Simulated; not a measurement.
# CaSi6, a composed functional: a self-consistent calculation at fixed positions

Program: an electronic-structure code (development build), plane waves with its own PAW datasets. The cell is a known structure type with other elements put in, at an estimated volume. It was generated, and needn't be a real material.

## Input

Lengths are in Å, energies in eV and positions fractional. Keys for the starting density, mixing and convergence are left out.

```yaml
crystal:
  lattice:
    - [5.13997, 0.0, 0.0]
    - [0.0, 5.13997, 0.0]
    - [0.0, 0.0, 5.13997]
  atoms:
    - { symbol: Ca, position: [0.5, 0.5, 0.5] }
    - { symbol: Si, position: [0.0, 0.0, 0.293] }
    - { symbol: Si, position: [0.0, 0.0, 0.707] }
    - { symbol: Si, position: [0.293, 0.0, 0.0] }
    - { symbol: Si, position: [0.707, 0.0, 0.0] }
    - { symbol: Si, position: [0.0, 0.293, 0.0] }
    - { symbol: Si, position: [0.0, 0.707, 0.0] }
kpoints:
  mp_grid: { grid: [4, 4, 4], shift: [0.5, 0.5, 0.5] }
magnetization:
  spin_polarized: false
scf:
  occupations: { method: gaussian, width: 0.0174 }
  lower_state_search: "off"
hamiltonian:
  pseudopotentials: { kind: paw }
  xc: { exchange: { pbe: 0.75, rpw86: 0.25 }, correlation: pbe }
basis:
  ecutwfc: 420
```

## Result

- Free energy: -5643.7071 eV per cell, -806.2439 eV per atom (its zero depends on the PAW datasets)
- Energy extrapolated to zero smearing: -5643.7052 eV per cell
- Valence electrons: 34
- k-points at the start of the run: 4
- Spin: not polarised

Electrons near each atom are the smooth valence density's integral over a sphere (radii in Å: Ca 1.40, Si 1.40). The spheres may overlap, only waves up to 11 Å⁻¹ are summed, and the values aren't ionic charges.

| Atom | Electrons |
|---|---|
| Ca 1 | 8.27 |
| Si 2 | 4.56 |
| Si 3 | 4.56 |
| Si 4 | 4.56 |
| Si 5 | 4.56 |
| Si 6 | 4.56 |
| Si 7 | 4.56 |

Long-wave Fourier components of the smooth valence density, as its integral over the cell times exp(-iG·r), in electrons:

| h k l | d, Å | Re | Im |
|---|---|---|---|
| 0 0 1 | 5.140 | 1.49 | 0.00 |
| 0 1 0 | 5.140 | 1.49 | 0.00 |
| 1 0 0 | 5.140 | 1.49 | 0.00 |
| 0 1 1 | 3.635 | 8.00 | 0.00 |
| 0 1 -1 | 3.635 | 8.00 | 0.00 |
| 1 0 1 | 3.635 | 8.00 | 0.00 |
| 1 0 -1 | 3.635 | 8.00 | 0.00 |
| 1 1 0 | 3.635 | 8.00 | 0.00 |
| 1 -1 0 | 3.635 | 8.00 | 0.00 |
| 1 1 1 | 2.968 | -7.00 | 0.00 |
| 1 1 -1 | 2.968 | -7.00 | 0.00 |
| 1 -1 1 | 2.968 | -7.00 | 0.00 |
| 1 -1 -1 | 2.968 | -7.00 | 0.00 |
| 0 0 2 | 2.570 | 6.58 | 0.00 |

This state isn't known to be the ground state.
